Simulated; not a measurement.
# O8Cd2Mo2, r2SCAN: a self-consistent calculation at fixed positions

Program: an electronic-structure code (development build), plane waves with its own PAW datasets. The cell matches entry 1542180 of the Crystallography Open Database, at 0.999 times its volume per atom.

## Input

Lengths are in Å, energies in eV and positions fractional. Keys for the starting density, mixing and convergence are left out.

```yaml
crystal:
  lattice:
    - [-2.58405599, 2.58405599, 5.59295677]
    - [2.58405599, -2.58405599, 5.59295677]
    - [2.58405599, 2.58405599, -5.59295677]
  atoms:
    - { symbol: O, position: [0.235, 0.345, 0.39] }
    - { symbol: O, position: [0.095, 0.205, 0.61] }
    - { symbol: O, position: [0.955, 0.845, 0.61] }
    - { symbol: O, position: [0.595, 0.485, 0.39] }
    - { symbol: O, position: [0.515, 0.905, 0.11] }
    - { symbol: O, position: [0.655, 0.045, 0.89] }
    - { symbol: O, position: [0.795, 0.405, 0.89] }
    - { symbol: O, position: [0.155, 0.765, 0.11] }
    - { symbol: Cd, position: [0.5, 0.5, 0.0] }
    - { symbol: Cd, position: [0.25, 0.75, 0.5] }
    - { symbol: Mo, position: [0.0, 0.0, 0.0] }
    - { symbol: Mo, position: [0.75, 0.25, 0.5] }
kpoints:
  mp_grid: { grid: [4, 4, 5], shift: [0.5, 0.5, 0.5] }
magnetization:
  spin_polarized: false
scf:
  occupations: { method: fermi_dirac }
  lower_state_search: "off"
hamiltonian:
  pseudopotentials: { kind: paw }
  xc: r2scan
basis:
  ecutwfc: 500
```

## Result

- Free energy: -31022.0779 eV per cell, -2585.1732 eV per atom (its zero depends on the PAW datasets)
- Energy extrapolated to zero smearing: -31022.0779 eV per cell
- Valence electrons: 116
- k-points at the start of the run: 40
- Spin: not polarised

Electrons near each atom are the smooth valence density's integral over a sphere (radii in Å: O 0.95, Cd 1.40, Mo 1.40). The spheres may overlap, only waves up to 11 Å⁻¹ are summed, and the values aren't ionic charges.

| Atom | Electrons |
|---|---|
| O 1 | 5.73 |
| O 2 | 5.73 |
| O 3 | 5.73 |
| O 4 | 5.73 |
| O 5 | 5.73 |
| O 6 | 5.73 |
| O 7 | 5.73 |
| O 8 | 5.73 |
| Cd 9 | 18.56 |
| Cd 10 | 18.56 |
| Mo 11 | 13.78 |
| Mo 12 | 13.78 |

Long-wave Fourier components of the smooth valence density, as its integral over the cell times exp(-iG·r), in electrons:

| h k l | d, Å | Re | Im |
|---|---|---|---|
| 0 1 0 | 4.692 | -4.40 | 4.40 |
| 0 1 -1 | 4.692 | -4.40 | -4.40 |
| 1 0 0 | 4.692 | -4.40 | -4.40 |
| 1 0 -1 | 4.692 | -4.40 | 4.40 |
| 0 2 -1 | 3.059 | 42.4 | 0.00 |
| 1 1 0 | 3.059 | 42.4 | 0.00 |
| 1 1 -2 | 3.059 | 42.4 | 0.00 |
| 2 0 -1 | 3.059 | 42.4 | 0.00 |
| 1 2 -2 | 3.024 | -1.63 | 1.63 |
| 1 2 -1 | 3.024 | -1.63 | -1.63 |
| 2 1 -2 | 3.024 | -1.63 | -1.63 |
| 2 1 -1 | 3.024 | -1.63 | 1.63 |
| 2 2 -2 | 2.796 | 14.6 | 0.00 |
| 1 -1 1 | 2.584 | 17.9 | 0.00 |

This state isn't known to be the ground state.
